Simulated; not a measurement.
# Te4CdAl2, PBE: a self-consistent calculation at fixed positions

Program: an electronic-structure code (development build), plane waves with its own PAW datasets. The cell is a slab in vacuum. It was generated, and needn't be a real material.

## Input

Lengths are in Å, energies in eV and positions fractional. Keys for the starting density, mixing and convergence are left out.

```yaml
crystal:
  lattice:
    - [7.310655, 0.0, 0.0]
    - [2.372438, 5.375096, 0.0]
    - [0.0, 0.0, 22.57032027]
  atoms:
    - { symbol: Te, position: [0.951552, 0.259462, 0.52419342] }
    - { symbol: Te, position: [0.367004, 0.569525, 0.46401793] }
    - { symbol: Te, position: [0.793905, 0.79851, 0.41209892] }
    - { symbol: Te, position: [0.588783, 0.959498, 0.58790108] }
    - { symbol: Cd, position: [0.116931, 0.978738, 0.435361] }
    - { symbol: Al, position: [0.682376, 0.658187, 0.50244171] }
    - { symbol: Al, position: [0.281457, 0.398871, 0.55441037] }
kpoints:
  mp_grid: { grid: [3, 4, 1], shift: [0.0, 0.0, 0.0] }
magnetization:
  spin_polarized: false
scf:
  occupations: { method: fermi_dirac }
hamiltonian:
  pseudopotentials: { kind: paw }
  xc: pbe
basis:
  ecutwfc: 420
efield:
  axis: 3
  dipole_correction: true
```

## Result

- Free energy: -37248.1122 eV per cell, -5321.1589 eV per atom (its zero depends on the PAW datasets)
- Energy extrapolated to zero smearing: -37248.0543 eV per cell
- Valence electrons: 90
- k-points at the start of the run: 7
- Spin: not polarised

Electrons near each atom are the smooth valence density's integral over a sphere (radii in Å: Te 1.40, Cd 1.40, Al 1.40). The spheres may overlap, only waves up to 11 Å⁻¹ are summed, and the values aren't ionic charges.

| Atom | Electrons |
|---|---|
| Te 1 | 14.24 |
| Te 2 | 14.32 |
| Te 3 | 14.16 |
| Te 4 | 14.14 |
| Cd 5 | 18.86 |
| Al 6 | 2.38 |
| Al 7 | 1.85 |

Long-wave Fourier components of the smooth valence density, as the integral over the cell of the density times exp(-iG·r), in electrons:

| h k l | d, Å | Re | Im |
|---|---|---|---|
| 0 0 1 | 22.570 | -81.8 | -7.97 |
| 0 0 2 | 11.285 | 60.0 | 14.4 |
| 0 0 3 | 7.523 | -31.6 | -18.1 |
| 1 0 0 | 6.688 | 7.99 | 2.88 |
| 1 0 1 | 6.412 | -12.1 | -10.5 |
| 1 0 -1 | 6.412 | -4.38 | 8.58 |
| 1 0 2 | 5.754 | 16.4 | 11.6 |
| 1 0 -2 | 5.754 | 0.89 | -19.3 |
| 0 0 4 | 5.643 | 4.62 | 18.6 |
| 1 1 0 | 5.384 | 4.08 | -6.11 |
| 0 1 0 | 5.375 | 19.1 | 11.2 |
| 1 1 1 | 5.237 | -5.55 | -1.76 |
| 1 1 -1 | 5.237 | -6.85 | 15.8 |
| 0 1 1 | 5.229 | -6.17 | -8.43 |

This state isn't known to be the ground state.
